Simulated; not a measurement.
# SnF2N2H4, a composed functional: a self-consistent calculation at fixed positions

Program: an electronic-structure code (development build), plane waves with its own PAW datasets. The cell is strained, with displaced atoms. It was generated, and needn't be a real material.

## Input

Lengths are in Å, energies in eV and positions fractional. Keys for the starting density, mixing and convergence are left out.

```yaml
crystal:
  lattice:
    - [0.003845, 3.232328, 0.004833]
    - [5.323306, -1.609837, 0.008729]
    - [1.349601, -0.005604, -4.837124]
  atoms:
    - { symbol: Sn, position: [0.005587, 0.000435, 0.002187] }
    - { symbol: F, position: [0.893304, 0.761933, 0.755737] }
    - { symbol: F, position: [0.120855, 0.238885, 0.252467] }
    - { symbol: "N", position: [0.59614, 0.212293, 0.772394] }
    - { symbol: "N", position: [0.384659, 0.780416, 0.227258] }
    - { symbol: H, position: [0.612032, 0.222929, 0.56591] }
    - { symbol: H, position: [0.395632, 0.776744, 0.432691] }
    - { symbol: H, position: [0.705296, 0.406288, 0.779554] }
    - { symbol: H, position: [0.30426, 0.597984, 0.22725] }
kpoints:
  mp_grid: { grid: [6, 4, 4], shift: [0.0, 0.0, 0.5] }
magnetization:
  spin_polarized: false
scf:
  occupations: { method: fermi_dirac }
  lower_state_search: "off"
hamiltonian:
  pseudopotentials: { kind: paw }
  xc: { exchange: r2scan, correlation: pbe }
basis:
  ecutwfc: 500
```

## Result

- Free energy: -8495.7597 eV per cell, -943.9733 eV per atom (its zero depends on the PAW datasets)
- Energy extrapolated to zero smearing: -8495.7597 eV per cell
- Valence electrons: 42
- k-points at the start of the run: 48
- Spin: not polarised

Electrons near each atom are the smooth valence density's integral over a sphere (radii in Å: Sn 1.40, F 0.96, N 1.02, H 0.66). The spheres may overlap, only waves up to 11 Å⁻¹ are summed, and the values aren't ionic charges.

| Atom | Electrons |
|---|---|
| Sn 1 | 12.68 |
| F 2 | 6.78 |
| F 3 | 6.77 |
| N 4 | 5.40 |
| N 5 | 5.46 |
| H 6 | 0.94 |
| H 7 | 0.93 |
| H 8 | 0.91 |
| H 9 | 1.05 |

Long-wave Fourier components of the smooth valence density, as its integral over the cell times exp(-iG·r), in electrons:

| h k l | d, Å | Re | Im |
|---|---|---|---|
| 0 1 0 | 5.132 | 12.9 | 0.04 |
| 0 0 1 | 4.840 | 11.0 | -0.16 |
| 0 1 1 | 4.111 | 6.83 | 0.38 |
| 0 1 -1 | 3.129 | 11.3 | 0.20 |
| 1 0 0 | 3.086 | 9.86 | -0.98 |
| 1 -1 0 | 3.080 | 9.50 | -0.76 |
| 1 -1 -1 | 2.702 | -5.26 | -0.21 |
| 1 0 1 | 2.698 | -4.55 | -0.12 |
| 0 2 1 | 2.568 | 7.43 | 0.05 |
| 0 2 0 | 2.566 | -9.09 | -0.25 |
| 1 0 -1 | 2.515 | 18.1 | -0.12 |
| 1 -1 1 | 2.506 | 18.7 | -0.70 |
| 0 1 2 | 2.456 | 6.60 | -0.21 |
| 0 0 2 | 2.420 | -8.73 | 0.34 |

This state isn't known to be the ground state.
